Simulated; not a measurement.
# Sn3Si2Ho2, PBE: a self-consistent calculation at fixed positions

Program: an electronic-structure code (development build), plane waves with its own PAW datasets. The cell is a known structure type with other elements put in, at an estimated volume. It was generated, and needn't be a real material.

## Input

Lengths are in Å, energies in eV and positions fractional. Keys for the starting density, mixing and convergence are left out.

```yaml
crystal:
  lattice:
    - [0.0, 4.354672, 0.0]
    - [5.472424, -2.177336, 0.0]
    - [1.33566, 0.0, -6.99249]
  atoms:
    - { symbol: Sn, position: [0.3058, 0.6116, 0.8655] }
    - { symbol: Sn, position: [0.6942, 0.3884, 0.1345] }
    - { symbol: Si, position: [0.0933, 0.1866, 0.3609] }
    - { symbol: Si, position: [0.9067, 0.8134, 0.6391] }
    - { symbol: Sn, position: [0.0, 0.0, 0.0] }
    - { symbol: Ho, position: [0.6195, 0.239, 0.6774] }
    - { symbol: Ho, position: [0.3805, 0.761, 0.3226] }
kpoints:
  mp_grid: { grid: [5, 4, 3], shift: [0.0, 0.0, 0.5] }
magnetization:
  spin_polarized: false
scf:
  occupations: { method: methfessel_paxton, width: 0.0202 }
  lower_state_search: "off"
hamiltonian:
  pseudopotentials: { kind: paw }
  xc: pbe
basis:
  ecutwfc: 420
```

## Result

- Free energy: -41979.9978 eV per cell, -5997.1425 eV per atom (its zero depends on the PAW datasets)
- Energy extrapolated to zero smearing: -41979.9966 eV per cell
- Valence electrons: 92
- k-points at the start of the run: 31
- Spin: not polarised

Electrons near each atom are the smooth valence density's integral over a sphere (radii in Å: Sn 1.40, Si 1.40, Ho 1.40). The spheres may overlap, only waves up to 11 Å⁻¹ are summed, and the values aren't ionic charges.

| Atom | Electrons |
|---|---|
| Sn 1 | 12.29 |
| Sn 2 | 12.29 |
| Si 3 | 3.22 |
| Si 4 | 3.22 |
| Sn 5 | 12.26 |
| Ho 6 | 18.93 |
| Ho 7 | 18.93 |

Long-wave Fourier components of the smooth valence density, as its integral over the cell times exp(-iG·r), in electrons:

| h k l | d, Å | Re | Im |
|---|---|---|---|
| 0 0 1 | 6.992 | 8.03 | 0.00 |
| 0 1 0 | 5.375 | -1.50 | 0.00 |
| 0 1 1 | 4.710 | 14.3 | 0.00 |
| 1 0 0 | 4.036 | -17.0 | 0.00 |
| 1 -1 0 | 4.036 | -17.0 | 0.00 |
| 0 1 -1 | 3.921 | -18.2 | 0.00 |
| 1 0 1 | 3.607 | 6.26 | 0.00 |
| 1 -1 -1 | 3.607 | 6.27 | 0.00 |
| 0 0 2 | 3.496 | -11.8 | 0.00 |
| 1 0 -1 | 3.394 | 19.3 | 0.00 |
| 1 -1 1 | 3.394 | 19.3 | 0.00 |
| 0 1 2 | 3.220 | -22.2 | 0.00 |
| 1 1 0 | 2.767 | 36.5 | 0.00 |
| 1 -2 0 | 2.767 | 36.5 | 0.00 |

This state isn't known to be the ground state.
